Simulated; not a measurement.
# BaF6Cr, PBEsol with spin-orbit coupling: a self-consistent calculation at fixed positions

Program: an electronic-structure code (development build), plane waves with its own PAW datasets. The cell is a known structure type with other elements put in, at an estimated volume. It was generated, and needn't be a real material.

## Input

Lengths are in Å, energies in eV and positions fractional. Keys for the starting density, mixing and convergence are left out.

```yaml
crystal:
  lattice:
    - [3.685767, 2.127977, 2.372153]
    - [-3.685767, 2.127977, 2.372153]
    - [0.0, -4.255954, 2.372153]
  atoms:
    - { symbol: Ba, position: [0.5, 0.5, 0.5] }
    - { symbol: F, position: [0.263, 0.888, 0.263] }
    - { symbol: F, position: [0.263, 0.263, 0.888] }
    - { symbol: F, position: [0.888, 0.263, 0.263] }
    - { symbol: F, position: [0.737, 0.112, 0.737] }
    - { symbol: F, position: [0.112, 0.737, 0.737] }
    - { symbol: F, position: [0.737, 0.737, 0.112] }
    - { symbol: Cr, position: [0.0, 0.0, 0.0] }
kpoints:
  mp_grid: { grid: [4, 4, 4], shift: [0.0, 0.0, 0.0] }
magnetization:
  noncollinear: true
  spin_orbit: true
scf:
  occupations: { method: fermi_dirac }
hamiltonian:
  pseudopotentials: { kind: paw_fr }
  xc: pbesol
total_charge: 2
basis:
  ecutwfc: 420
```

## Result

- Free energy: -14034.4891 eV per cell, -1754.3111 eV per atom (its zero depends on the PAW datasets)
- Energy extrapolated to zero smearing: -14034.4847 eV per cell
- Valence electrons: 64
- k-points at the start of the run: 13
- Spin: spinor wavefunctions, with every site's spin moment under 0.01 μB

Electrons near each atom are the smooth valence density's integral over a sphere (radii in Å: Ba 1.40, F 0.96, Cr 1.40). The spheres may overlap, only waves up to 11 Å⁻¹ are summed, and the values aren't ionic charges.

| Atom | Electrons |
|---|---|
| Ba 1 | 7.22 |
| F 2 | 6.53 |
| F 3 | 6.53 |
| F 4 | 6.53 |
| F 5 | 6.53 |
| F 6 | 6.53 |
| F 7 | 6.53 |
| Cr 8 | 14.35 |

Long-wave Fourier components of the smooth valence density, as its integral over the cell times exp(-iG·r), in electrons:

| h k l | d, Å | Re | Im |
|---|---|---|---|
| 0 0 1 | 4.752 | 12.6 | 0.00 |
| 0 1 0 | 4.752 | 12.6 | 0.00 |
| 1 0 0 | 4.752 | 12.6 | 0.00 |
| 0 1 -1 | 3.686 | 9.85 | 0.00 |
| 1 0 -1 | 3.686 | 9.85 | 0.00 |
| 1 -1 0 | 3.686 | 9.85 | 0.00 |
| 0 1 1 | 3.108 | 14.8 | 0.00 |
| 1 0 1 | 3.108 | 14.8 | 0.00 |
| 1 1 0 | 3.108 | 14.8 | 0.00 |
| 1 1 -1 | 2.912 | 14.7 | 0.00 |
| 1 -1 1 | 2.912 | 14.7 | 0.00 |
| 1 -1 -1 | 2.912 | 14.7 | 0.00 |
| 0 0 2 | 2.376 | -7.06 | 0.00 |
| 0 2 0 | 2.376 | -7.06 | 0.00 |

This state isn't known to be the ground state.
